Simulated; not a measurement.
# NiTbC2, r2SCAN: a self-consistent calculation at fixed positions

Program: an electronic-structure code (development build), plane waves with its own PAW datasets. The cell is a known structure type with other elements put in, at an estimated volume. It was generated, and needn't be a real material.

## Input

Lengths are in Å, energies in eV and positions fractional. Keys for the starting density, mixing and convergence are left out.

```yaml
crystal:
  lattice:
    - [-3.541389, 0.0, 0.0]
    - [0.0, -2.250237, 3.016702]
    - [0.0, 2.250237, 3.016702]
  atoms:
    - { symbol: Ni, position: [0.5, 0.612, 0.612] }
    - { symbol: Tb, position: [0.0, 0.0, 0.0] }
    - { symbol: C, position: [0.5, 0.149, 0.455] }
    - { symbol: C, position: [0.5, 0.455, 0.149] }
kpoints:
  mp_grid: { grid: [5, 5, 5], shift: [0.5, 0.5, 0.5] }
magnetization:
  spin_polarized: false
scf:
  occupations: { method: fermi_dirac }
  lower_state_search: standard
hamiltonian:
  pseudopotentials: { kind: paw }
  xc: r2scan
basis:
  ecutwfc: 500
```

## Result

- Free energy: -16301.5219 eV per cell, -4075.3805 eV per atom (its zero depends on the PAW datasets)
- Energy extrapolated to zero smearing: -16301.4551 eV per cell
- Valence electrons: 45
- k-points at the start of the run: 27
- Spin: not polarised

Electrons near each atom are the smooth valence density's integral over a sphere (radii in Å: Ni 1.38, Tb 1.40, C 1.06). The spheres may overlap, only waves up to 11 Å⁻¹ are summed, and the values aren't ionic charges.

| Atom | Electrons |
|---|---|
| Ni 1 | 18.51 |
| Tb 2 | 16.89 |
| C 3 | 4.26 |
| C 4 | 4.26 |

Long-wave Fourier components of the smooth valence density, as its integral over the cell times exp(-iG·r), in electrons:

| h k l | d, Å | Re | Im |
|---|---|---|---|
| 0 0 1 | 3.607 | 0.92 | 6.58 |
| 0 1 0 | 3.607 | 0.92 | 6.58 |
| 1 0 0 | 3.541 | -7.06 | 0.00 |
| 0 1 1 | 3.017 | 10.0 | -10.7 |
| 1 0 1 | 2.527 | 20.1 | -5.98 |
| 1 0 -1 | 2.527 | 20.1 | 5.98 |
| 1 1 0 | 2.527 | 20.1 | -5.98 |
| 1 -1 0 | 2.527 | 20.1 | 5.98 |
| 1 1 1 | 2.296 | 9.76 | 9.49 |
| 1 -1 -1 | 2.296 | 9.76 | -9.49 |
| 0 1 -1 | 2.250 | 19.2 | 0.00 |
| 1 1 -1 | 1.899 | -2.07 | 0.00 |
| 1 -1 1 | 1.899 | -2.07 | 0.00 |
| 0 1 2 | 1.836 | 12.6 | 8.97 |

This state isn't known to be the ground state.
